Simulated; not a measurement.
# ZnH2, r2SCAN: a self-consistent calculation at fixed positions

Program: an electronic-structure code (development build), plane waves with its own PAW datasets. The cell is a known structure type with other elements put in, then strained and with its atoms displaced. It was generated, and needn't be a real material.

## Input

Lengths are in Å, energies in eV and positions fractional. Keys for the starting density, mixing and convergence are left out.

```yaml
crystal:
  lattice:
    - [0.004928, 2.33885, 2.243475]
    - [2.27449, 0.007686, 2.240717]
    - [2.310763, 2.372366, -0.028588]
  atoms:
    - { symbol: Zn, position: [0.999489, 0.999617, 0.014163] }
    - { symbol: H, position: [0.250846, 0.250669, 0.237831] }
    - { symbol: H, position: [0.78864, 0.740371, 0.74503] }
kpoints:
  mp_grid: { grid: [7, 7, 7], shift: [0.5, 0.0, 0.0] }
magnetization:
  spin_polarized: false
scf:
  occupations: { method: fermi_dirac }
  lower_state_search: "off"
hamiltonian:
  pseudopotentials: { kind: paw }
  xc: r2scan
basis:
  ecutwfc: 500
```

## Result

- Free energy: -3356.0493 eV per cell, -1118.6831 eV per atom (its zero depends on the PAW datasets)
- Energy extrapolated to zero smearing: -3356.0408 eV per cell
- Valence electrons: 14
- k-points at the start of the run: 172
- Spin: not polarised

Electrons near each atom are the smooth valence density's integral over a sphere (radii in Å: Zn 1.40, H 0.66). The spheres may overlap, only waves up to 11 Å⁻¹ are summed, and the values aren't ionic charges.

| Atom | Electrons |
|---|---|
| Zn 1 | 11.19 |
| H 2 | 0.64 |
| H 3 | 0.64 |

Long-wave Fourier components of the smooth valence density, as its integral over the cell times exp(-iG·r), in electrons:

| h k l | d, Å | Re | Im |
|---|---|---|---|
| 0 0 1 | 2.692 | 7.91 | -0.71 |
| 1 1 1 | 2.647 | 7.65 | -0.65 |
| 1 0 0 | 2.641 | 7.97 | 0.01 |
| 0 1 0 | 2.636 | 7.76 | 0.02 |
| 1 0 1 | 2.351 | 6.09 | -0.54 |
| 0 1 1 | 2.290 | 5.98 | -0.73 |
| 1 1 0 | 2.256 | 5.96 | 0.15 |
| 1 1 2 | 1.655 | 5.99 | -0.92 |
| 0 1 -1 | 1.637 | 5.98 | 0.47 |
| 1 -1 0 | 1.626 | 5.95 | -0.09 |
| 2 1 1 | 1.619 | 5.89 | -0.52 |
| 1 0 -1 | 1.618 | 5.90 | 0.38 |
| 1 2 1 | 1.596 | 5.82 | -0.43 |
| 1 0 2 | 1.422 | 4.49 | -0.80 |

This state isn't known to be the ground state.
